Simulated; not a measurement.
# SeRb2Cl6, a composed functional: a self-consistent calculation at fixed positions

Program: an electronic-structure code (development build), plane waves with its own PAW datasets. The cell is disordered. It was generated, and needn't be a real material.

## Input

Lengths are in Å, energies in eV and positions fractional. Keys for the starting density, mixing and convergence are left out.

```yaml
crystal:
  lattice:
    - [6.231098, 0.54616, 0.55078]
    - [0.45269, 6.477722, 0.911435]
    - [-0.231431, -0.091136, 6.597438]
  atoms:
    - { symbol: Se, position: [0.329807, 0.889271, 0.225043] }
    - { symbol: Rb, position: [0.860663, 0.666504, 0.350179] }
    - { symbol: Rb, position: [0.420649, 0.266898, 0.537857] }
    - { symbol: Cl, position: [0.047709, 0.928919, 0.918827] }
    - { symbol: Cl, position: [0.950205, 0.128922, 0.464683] }
    - { symbol: Cl, position: [0.679011, 0.844308, 0.823389] }
    - { symbol: Cl, position: [0.010234, 0.488219, 0.868471] }
    - { symbol: Cl, position: [0.301359, 0.769935, 0.6351] }
    - { symbol: Cl, position: [0.556707, 0.507744, 0.00667] }
kpoints:
  mp_grid: { grid: [3, 3, 3], shift: [0.0, 0.5, 0.0] }
magnetization:
  spin_polarized: false
scf:
  occupations: { method: fermi_dirac, width: 0.0141 }
  lower_state_search: "off"
hamiltonian:
  pseudopotentials: { kind: paw }
  xc: { exchange: pbe, correlation: lyp }
basis:
  ecutwfc: 420
```

## Result

- Free energy: -18490.9411 eV per cell, -2054.5490 eV per atom (its zero depends on the PAW datasets)
- Energy extrapolated to zero smearing: -18490.9357 eV per cell
- Valence electrons: 76
- k-points at the start of the run: 14
- Spin: not polarised

Electrons near each atom are the smooth valence density's integral over a sphere (radii in Å: Se 1.40, Rb 1.40, Cl 1.28). The spheres may overlap, only waves up to 11 Å⁻¹ are summed, and the values aren't ionic charges.

| Atom | Electrons |
|---|---|
| Se 1 | 14.51 |
| Rb 2 | 7.44 |
| Rb 3 | 7.43 |
| Cl 4 | 6.01 |
| Cl 5 | 6.12 |
| Cl 6 | 6.03 |
| Cl 7 | 6.04 |
| Cl 8 | 6.05 |
| Cl 9 | 6.02 |

Long-wave Fourier components of the smooth valence density, as the integral over the cell of the density times exp(-iG·r), in electrons:

| h k l | d, Å | Re | Im |
|---|---|---|---|
| 0 0 1 | 6.549 | -0.89 | -2.68 |
| 0 1 0 | 6.422 | 8.28 | 17.1 |
| 1 0 0 | 6.188 | -1.11 | -8.91 |
| 0 1 1 | 4.877 | 1.23 | 1.65 |
| 1 1 0 | 4.867 | 3.04 | -11.8 |
| 1 0 1 | 4.571 | -5.85 | 6.19 |
| 1 0 -1 | 4.428 | 6.01 | -1.70 |
| 0 1 -1 | 4.340 | -8.02 | 14.6 |
| 1 1 1 | 4.136 | -10.8 | -6.85 |
| 1 -1 0 | 4.135 | -3.50 | -9.06 |
| 1 1 -1 | 3.711 | 13.8 | -2.65 |
| 1 -1 -1 | 3.583 | 9.63 | -6.82 |
| 1 -1 1 | 3.415 | -8.80 | 6.76 |
| 0 0 2 | 3.274 | -1.76 | 6.31 |

This state isn't known to be the ground state.
